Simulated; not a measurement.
# Eu3Yb, a composed functional +U: a self-consistent calculation at fixed positions

Program: an electronic-structure code (development build), plane waves with its own PAW datasets. The cell is a known structure type with other elements put in, at an estimated volume. It was generated, and needn't be a real material.

## Input

Lengths are in Å, energies in eV and positions fractional. Keys for the starting density, mixing and convergence are left out.

```yaml
crystal:
  lattice:
    - [4.723289, 0.0, 0.0]
    - [0.0, 4.723289, 0.0]
    - [0.0, 0.0, 4.723289]
  atoms:
    - { symbol: Eu, position: [0.0, 0.5, 0.5] }
    - { symbol: Eu, position: [0.5, 0.0, 0.5] }
    - { symbol: Eu, position: [0.5, 0.5, 0.0] }
    - { symbol: Yb, position: [0.0, 0.0, 0.0] }
kpoints:
  mp_grid: { grid: [4, 4, 4], shift: [0.0, 0.0, 0.0] }
magnetization:
  spin_polarized: false
scf:
  occupations: { method: cold, width: 0.0416 }
hamiltonian:
  pseudopotentials: { kind: paw }
  xc: { exchange: { pbe: 0.32, rpbe: 0.68 }, correlation: pbe }
  hubbard:
    projectors: all-electron-ortho-atomic
    sites:
      - { species: Eu, l: f, u_eff: 2.72 }
      - { species: Yb, l: f, u_eff: 2.46 }
basis:
  ecutwfc: 420
```

## Result

- Free energy: -40099.2971 eV per cell, -10024.8243 eV per atom (its zero depends on the PAW datasets)
- Energy extrapolated to zero smearing: -40099.2982 eV per cell
- Valence electrons: 75
- k-points at the start of the run: 36 (the crystal's symmetry wasn't imposed)
- Spin: not polarised

Electrons near each atom are the smooth valence density's integral over a sphere (radii in Å: Eu 1.40, Yb 1.40). The spheres may overlap, only waves up to 11 Å⁻¹ are summed, and the values aren't ionic charges.

| Atom | Electrons |
|---|---|
| Eu 1 | 14.93 |
| Eu 2 | 14.93 |
| Eu 3 | 14.93 |
| Yb 4 | 22.28 |

Eigenvalues of the Hubbard occupation matrices (for one spin):

- Eu 1 4f: 0.03 0.03 0.04 0.09 0.99 0.99 0.99
- Eu 2 4f: 0.03 0.03 0.04 0.09 0.99 0.99 0.99
- Eu 3 4f: 0.03 0.03 0.04 0.09 0.99 0.99 0.99
- Yb 4 4f: 0.96 0.98 0.98 0.98 0.99 0.99 0.99

Long-wave Fourier components of the smooth valence density, as its integral over the cell times exp(-iG·r), in electrons:

| h k l | d, Å | Re | Im |
|---|---|---|---|
| 0 0 1 | 4.723 | 7.08 | 0.00 |
| 0 1 0 | 4.723 | 7.08 | 0.00 |
| 1 0 0 | 4.723 | 7.08 | 0.00 |
| 0 1 1 | 3.340 | 7.02 | 0.00 |
| 0 1 -1 | 3.340 | 7.02 | 0.00 |
| 1 0 1 | 3.340 | 7.02 | 0.00 |
| 1 0 -1 | 3.340 | 7.02 | 0.00 |
| 1 1 0 | 3.340 | 7.02 | 0.00 |
| 1 -1 0 | 3.340 | 7.02 | 0.00 |
| 1 1 1 | 2.727 | 41.5 | 0.00 |
| 1 1 -1 | 2.727 | 41.5 | 0.00 |
| 1 -1 1 | 2.727 | 41.5 | 0.00 |
| 1 -1 -1 | 2.727 | 41.5 | 0.00 |
| 0 0 2 | 2.362 | 36.2 | 0.00 |

This state isn't known to be the ground state.
